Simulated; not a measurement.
# Ba3SnO, PBE: a self-consistent calculation at fixed positions

Program: an electronic-structure code (development build), plane waves with its own PAW datasets. The cell matches entry 1525465 of the Crystallography Open Database, at 1.017 times its volume per atom.

## Input

Lengths are in Å, energies in eV and positions fractional. Keys for the starting density, mixing and convergence are left out.

```yaml
crystal:
  lattice:
    - [5.477914, 0.0, 0.0]
    - [0.0, 5.477914, 0.0]
    - [0.0, 0.0, 5.477914]
  atoms:
    - { symbol: Ba, position: [0.5, 0.0, 0.0] }
    - { symbol: Ba, position: [0.0, 0.5, 0.0] }
    - { symbol: Ba, position: [0.0, 0.0, 0.5] }
    - { symbol: Sn, position: [0.5, 0.5, 0.5] }
    - { symbol: O, position: [0.0, 0.0, 0.0] }
kpoints:
  mp_grid: { grid: [4, 4, 4], shift: [0.0, 0.0, 0.0] }
magnetization:
  spin_polarized: false
scf:
  occupations: { method: gaussian, width: 0.0105 }
  lower_state_search: "off"
hamiltonian:
  pseudopotentials: { kind: paw }
  xc: pbe
basis:
  ecutwfc: 420
```

## Result

- Free energy: -24444.9209 eV per cell, -4888.9842 eV per atom (its zero depends on the PAW datasets)
- Energy extrapolated to zero smearing: -24444.9208 eV per cell
- Valence electrons: 50
- k-points at the start of the run: 10
- Spin: not polarised

Electrons near each atom are the smooth valence density's integral over a sphere (radii in Å: Ba 1.40, Sn 1.40, O 0.95). The spheres may overlap, only waves up to 11 Å⁻¹ are summed, and the values aren't ionic charges.

| Atom | Electrons |
|---|---|
| Ba 1 | 7.39 |
| Ba 2 | 7.39 |
| Ba 3 | 7.39 |
| Sn 4 | 12.21 |
| O 5 | 5.59 |

Long-wave Fourier components of the smooth valence density, as its integral over the cell times exp(-iG·r), in electrons:

| h k l | d, Å | Re | Im |
|---|---|---|---|
| 0 0 1 | 5.478 | 0.68 | 0.00 |
| 0 1 0 | 5.478 | 0.68 | 0.00 |
| 1 0 0 | 5.478 | 0.68 | 0.00 |
| 0 1 1 | 3.873 | 10.2 | 0.00 |
| 0 1 -1 | 3.873 | 10.2 | 0.00 |
| 1 0 1 | 3.873 | 10.2 | 0.00 |
| 1 0 -1 | 3.873 | 10.2 | 0.00 |
| 1 1 0 | 3.873 | 10.2 | 0.00 |
| 1 -1 0 | 3.873 | 10.2 | 0.00 |
| 1 1 1 | 3.163 | -14.9 | 0.00 |
| 1 1 -1 | 3.163 | -14.9 | 0.00 |
| 1 -1 1 | 3.163 | -14.9 | 0.00 |
| 1 -1 -1 | 3.163 | -14.9 | 0.00 |
| 0 0 2 | 2.739 | 20.3 | 0.00 |

This state isn't known to be the ground state.
